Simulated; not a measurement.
# Mn2P2Se2, PBE +U: a self-consistent calculation at fixed positions

Program: an electronic-structure code (development build), plane waves with its own PAW datasets. The cell is a known structure type with other elements put in, at an estimated volume. It was generated, and needn't be a real material.

## Input

Lengths are in Å, energies in eV and positions fractional. Keys for the starting density, mixing and convergence are left out.

```yaml
crystal:
  lattice:
    - [3.903525, 0.0, 0.0]
    - [0.0, 3.903525, 0.0]
    - [0.0, 0.0, 7.279077]
  atoms:
    - { symbol: Mn, position: [0.0, 0.0, 0.0], spin: 4.5, spin_axis: [1.0, 0.0, 0.0] }
    - { symbol: Mn, position: [0.5, 0.5, 0.0], spin: 4.5, spin_axis: [-0.5, 0.86602, 0.0] }
    - { symbol: P, position: [0.0, 0.5, 0.1764] }
    - { symbol: P, position: [0.5, 0.0, 0.8236] }
    - { symbol: Se, position: [0.0, 0.5, 0.6414] }
    - { symbol: Se, position: [0.5, 0.0, 0.3586] }
kpoints:
  mp_grid: { grid: [5, 5, 3], shift: [0.0, 0.0, 0.0] }
magnetization:
  noncollinear: true
  spin_orbit: false
scf:
  occupations: { method: gaussian, width: 0.167 }
hamiltonian:
  pseudopotentials: { kind: paw }
  xc: pbe
  hubbard:
    projectors: all-electron-ortho-atomic
    sites: [{ species: Mn, l: d, u_eff: 6.32 }]
basis:
  ecutwfc: 420
```

## Result

- Free energy: -20239.0683 eV per cell, -3373.1780 eV per atom (its zero depends on the PAW datasets)
- Energy extrapolated to zero smearing: -20239.0386 eV per cell
- Valence electrons: 72
- k-points at the start of the run: 50
- Spin: spinor wavefunctions
- Total spin moment of the cell: about (1.4, 2.4, 0.0) μB

Electrons near each atom are the smooth valence density's integral over a sphere (radii in Å: Mn 1.40, P 1.39, Se 1.40). The spheres may overlap, only waves up to 11 Å⁻¹ are summed, and the values aren't ionic charges. The spin moments are the program's own, under a smooth weight round each atom that overlaps its neighbours', so an atom can show some of a neighbour's spin and they needn't add up to the total.

| Atom | Electrons | Spin moment (x, y, z), μB |
|---|---|---|
| Mn 1 | 14.62 | 3.79, -0.67, 0.00 |
| Mn 2 | 14.62 | -2.47, 2.95, 0.00 |
| P 3 | 4.75 | -0.02, -0.04, 0.00 |
| P 4 | 4.75 | -0.02, -0.04, 0.00 |
| Se 5 | 14.61 | 0.02, 0.03, 0.00 |
| Se 6 | 14.61 | 0.02, 0.03, 0.00 |

Eigenvalues of the Hubbard occupation matrices (spin and orbital together):

- Mn 1 3d: 0.06 0.12 0.12 0.12 0.17 0.96 0.97 0.97 0.97 0.99
- Mn 2 3d: 0.06 0.12 0.12 0.12 0.17 0.96 0.97 0.97 0.97 0.99

Long-wave Fourier components of the smooth valence density, as its integral over the cell times exp(-iG·r), in electrons:

| h k l | d, Å | Re | Im |
|---|---|---|---|
| 0 0 1 | 7.279 | 12.8 | 0.00 |
| 0 0 2 | 3.639 | 15.0 | 0.00 |
| 0 1 1 | 3.440 | 0.00 | -14.1 |
| 0 1 -1 | 3.440 | 0.00 | 14.1 |
| 1 0 1 | 3.440 | 0.00 | 14.1 |
| 1 0 -1 | 3.440 | 0.00 | -14.1 |
| 1 1 0 | 2.760 | -3.76 | 0.00 |
| 1 -1 0 | 2.760 | -3.76 | 0.00 |
| 0 1 2 | 2.662 | 0.00 | 21.6 |
| 0 1 -2 | 2.662 | 0.00 | -21.6 |
| 1 0 2 | 2.662 | 0.00 | -21.6 |
| 1 0 -2 | 2.662 | 0.00 | 21.6 |
| 1 1 1 | 2.581 | 29.7 | 0.00 |
| 1 1 -1 | 2.581 | 29.7 | 0.00 |

This state isn't known to be the ground state.
